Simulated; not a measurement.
# Se4Cu2Os2, PBE: a self-consistent calculation at fixed positions

Program: an electronic-structure code (development build), plane waves with its own PAW datasets. The cell is a known structure type with other elements put in, then strained and with its atoms displaced. It was generated, and needn't be a real material.

## Input

Lengths are in Å, energies in eV and positions fractional. Keys for the starting density, mixing and convergence are left out.

```yaml
crystal:
  lattice:
    - [-0.017636, 5.647575, -0.006041]
    - [5.591269, -0.017636, 0.01321]
    - [2.773974, 2.820843, -5.435654]
  atoms:
    - { symbol: Se, position: [0.361345, 0.375461, 0.757378] }
    - { symbol: Se, position: [0.633282, 0.103988, 0.246329] }
    - { symbol: Se, position: [0.88451, 0.860163, 0.718568] }
    - { symbol: Se, position: [0.129411, 0.644283, 0.238617] }
    - { symbol: Cu, position: [0.008306, 0.999687, 0.009402] }
    - { symbol: Cu, position: [0.767043, 0.242004, 0.489444] }
    - { symbol: Os, position: [0.520796, 0.512319, 0.979834] }
    - { symbol: Os, position: [0.234966, 0.758799, 0.505712] }
kpoints:
  mp_grid: { grid: [4, 4, 4], shift: [0.5, 0.0, 0.5] }
magnetization:
  spin_polarized: false
scf:
  occupations: { method: fermi_dirac }
  lower_state_search: "off"
hamiltonian:
  pseudopotentials: { kind: paw }
  xc: pbe
basis:
  ecutwfc: 420
```

## Result

- Free energy: -57892.9734 eV per cell, -7236.6217 eV per atom (its zero depends on the PAW datasets)
- Energy extrapolated to zero smearing: -57892.8815 eV per cell
- Valence electrons: 134
- k-points at the start of the run: 32
- Spin: not polarised

Electrons near each atom are the smooth valence density's integral over a sphere (radii in Å: Se 1.40, Cu 1.40, Os 1.40). The spheres may overlap, only waves up to 11 Å⁻¹ are summed, and the values aren't ionic charges.

| Atom | Electrons |
|---|---|
| Se 1 | 15.25 |
| Se 2 | 15.25 |
| Se 3 | 15.71 |
| Se 4 | 15.26 |
| Cu 5 | 18.70 |
| Cu 6 | 18.50 |
| Os 7 | 14.86 |
| Os 8 | 15.12 |

Long-wave Fourier components of the smooth valence density, as its integral over the cell times exp(-iG·r), in electrons:

| h k l | d, Å | Re | Im |
|---|---|---|---|
| 0 0 1 | 5.439 | -0.86 | -0.27 |
| 1 0 1 | 5.017 | 2.49 | -7.81 |
| 1 0 0 | 5.008 | 8.98 | 3.78 |
| 0 1 0 | 4.982 | 7.27 | 0.12 |
| 0 1 1 | 4.963 | 0.29 | -2.96 |
| 1 -1 0 | 3.986 | 0.32 | -0.35 |
| 1 1 1 | 3.961 | 0.12 | -5.92 |
| 1 -1 1 | 3.223 | 48.1 | 43.7 |
| 1 -1 -1 | 3.208 | 44.1 | -47.3 |
| 1 1 0 | 3.205 | 48.4 | 41.7 |
| 1 1 2 | 3.199 | 54.9 | -45.2 |
| 1 0 2 | 3.054 | 7.29 | -1.42 |
| 0 1 -1 | 3.049 | 2.30 | 9.61 |
| 1 0 -1 | 3.048 | -1.01 | -5.81 |

This state isn't known to be the ground state.
